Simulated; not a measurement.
# Mn4Y2, r2SCAN +U: a self-consistent calculation at fixed positions

Program: an electronic-structure code (development build), plane waves with its own PAW datasets. The cell is a slab in vacuum. It was generated, and needn't be a real material.

## Input

Lengths are in Å, energies in eV and positions fractional. Keys for the starting density, mixing and convergence are left out.

```yaml
crystal:
  lattice:
    - [5.567281, 0.0, 0.0]
    - [0.080632, -7.876938, 0.0]
    - [0.0, 0.0, 18.77589908]
  atoms:
    - { symbol: Mn, position: [0.419087, 0.759558, 0.45270802] }
    - { symbol: Mn, position: [0.675115, 0.003989, 0.54729199] }
    - { symbol: Mn, position: [0.886694, 0.754072, 0.45923515] }
    - { symbol: Mn, position: [0.058331, 0.484434, 0.5467293] }
    - { symbol: "Y", position: [0.128992, 0.126883, 0.47150381] }
    - { symbol: "Y", position: [0.683951, 0.362341, 0.46108377] }
kpoints:
  mp_grid: { grid: [3, 3, 1], shift: [0.5, 0.5, 0.0] }
magnetization:
  spin_polarized: false
scf:
  occupations: { method: fermi_dirac }
  lower_state_search: "off"
hamiltonian:
  pseudopotentials: { kind: paw }
  xc: r2scan
  hubbard:
    projectors: all-electron-ortho-atomic
    sites: [{ species: Mn, l: d, u_eff: 5.99 }]
efield:
  axis: 3
  dipole_correction: true
basis:
  ecutwfc: 500
```

## Result

- Free energy: -23305.7971 eV per cell, -3884.2995 eV per atom (its zero depends on the PAW datasets)
- Energy extrapolated to zero smearing: -23305.6942 eV per cell
- Valence electrons: 82
- k-points at the start of the run: 5
- Spin: not polarised

Electrons near each atom are the smooth valence density's integral over a sphere (radii in Å: Mn 1.40, Y 1.40). The spheres may overlap, only waves up to 11 Å⁻¹ are summed, and the values aren't ionic charges.

| Atom | Electrons |
|---|---|
| Mn 1 | 13.96 |
| Mn 2 | 13.96 |
| Mn 3 | 14.03 |
| Mn 4 | 13.98 |
| Y 5 | 8.75 |
| Y 6 | 8.77 |

Eigenvalues of the Hubbard occupation matrices (for one spin):

- Mn 1 3d: 0.01 0.01 0.95 0.96 0.98
- Mn 2 3d: 0.01 0.01 0.95 0.96 0.97
- Mn 3 3d: 0.01 0.03 0.94 0.96 0.97
- Mn 4 3d: 0.01 0.02 0.95 0.95 0.97

Long-wave Fourier components of the smooth valence density, as its integral over the cell times exp(-iG·r), in electrons:

| h k l | d, Å | Re | Im |
|---|---|---|---|
| 0 0 1 | 18.776 | -77.8 | -3.94 |
| 0 0 2 | 9.388 | 66.4 | 7.19 |
| 0 1 0 | 7.877 | 1.75 | 12.4 |
| 0 1 1 | 7.264 | 3.61 | -11.7 |
| 0 1 -1 | 7.264 | -7.06 | -11.7 |
| 0 0 3 | 6.259 | -50.0 | -9.38 |
| 0 1 2 | 6.034 | -8.32 | 9.84 |
| 0 1 -2 | 6.034 | 11.6 | 9.82 |
| 1 0 0 | 5.567 | 7.35 | 11.0 |
| 1 0 1 | 5.337 | -8.23 | -8.01 |
| 1 0 -1 | 5.337 | -6.12 | -12.9 |
| 0 1 3 | 4.900 | 11.8 | -7.06 |
| 0 1 -3 | 4.900 | -14.9 | -6.83 |
| 1 0 2 | 4.788 | 8.60 | 4.42 |

A later search on this cell and these settings reached a state 1.7 meV per atom lower, so the state above isn't the ground state.
